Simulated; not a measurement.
# BiKCs2Br6, PBE: a self-consistent calculation at fixed positions

Program: an electronic-structure code (development build), plane waves with its own PAW datasets. The cell is a known structure type with other elements put in, then strained and with its atoms displaced. It was generated, and needn't be a real material.

## Input

Lengths are in Å, energies in eV and positions fractional. Keys for the starting density, mixing and convergence are left out.

```yaml
crystal:
  lattice:
    - [0.318933, 5.807977, 5.741058]
    - [5.889247, 0.339938, 5.720052]
    - [6.022251, 5.919976, 0.206934]
  atoms:
    - { symbol: Bi, position: [0.997491, 0.003359, 0.997605] }
    - { symbol: K, position: [0.500539, 0.499158, 0.49202] }
    - { symbol: Cs, position: [0.248933, 0.250348, 0.251835] }
    - { symbol: Cs, position: [0.749486, 0.754725, 0.744362] }
    - { symbol: Br, position: [0.245162, 0.753333, 0.254835] }
    - { symbol: Br, position: [0.241874, 0.750249, 0.749584] }
    - { symbol: Br, position: [0.750517, 0.259671, 0.744065] }
    - { symbol: Br, position: [0.750371, 0.247062, 0.248298] }
    - { symbol: Br, position: [0.248598, 0.2471, 0.754392] }
    - { symbol: Br, position: [0.740846, 0.753433, 0.252784] }
kpoints:
  mp_grid: { grid: [3, 3, 3], shift: [0.0, 0.5, 0.0] }
magnetization:
  spin_polarized: false
scf:
  occupations: { method: fermi_dirac }
  lower_state_search: "off"
hamiltonian:
  pseudopotentials: { kind: paw }
  xc: pbe
basis:
  ecutwfc: 420
```

## Result

- Free energy: -41988.1913 eV per cell, -4198.8191 eV per atom (its zero depends on the PAW datasets)
- Energy extrapolated to zero smearing: -41988.1913 eV per cell
- Valence electrons: 84
- k-points at the start of the run: 14
- Spin: not polarised

Electrons near each atom are the smooth valence density's integral over a sphere (radii in Å: Bi 1.40, K 1.40, Cs 1.40, Br 1.40). The spheres may overlap, only waves up to 11 Å⁻¹ are summed, and the values aren't ionic charges.

| Atom | Electrons |
|---|---|
| Bi 1 | 12.58 |
| K 2 | 8.02 |
| Cs 3 | 6.67 |
| Cs 4 | 6.67 |
| Br 5 | 6.10 |
| Br 6 | 6.08 |
| Br 7 | 6.10 |
| Br 8 | 6.10 |
| Br 9 | 6.12 |
| Br 10 | 6.11 |

Long-wave Fourier components of the smooth valence density, as its integral over the cell times exp(-iG·r), in electrons:

| h k l | d, Å | Re | Im |
|---|---|---|---|
| 1 1 1 | 6.917 | 4.92 | -0.27 |
| 0 0 1 | 6.589 | 4.33 | -0.21 |
| 1 0 0 | 6.429 | 5.14 | 0.22 |
| 0 1 0 | 6.393 | 5.19 | -0.26 |
| 0 1 1 | 5.781 | 17.9 | -0.48 |
| 1 0 1 | 5.678 | 17.8 | 0.78 |
| 1 1 0 | 5.622 | 17.7 | -0.20 |
| 1 1 2 | 4.218 | 17.3 | 0.69 |
| 1 2 1 | 4.093 | 17.0 | -0.96 |
| 2 1 1 | 4.074 | 16.9 | 0.90 |
| 1 0 -1 | 3.971 | 16.7 | -0.94 |
| 0 1 -1 | 3.920 | 16.5 | -0.67 |
| 1 -1 0 | 3.902 | 16.5 | 0.19 |
| 1 2 2 | 3.593 | 3.20 | -0.60 |

This state isn't known to be the ground state.
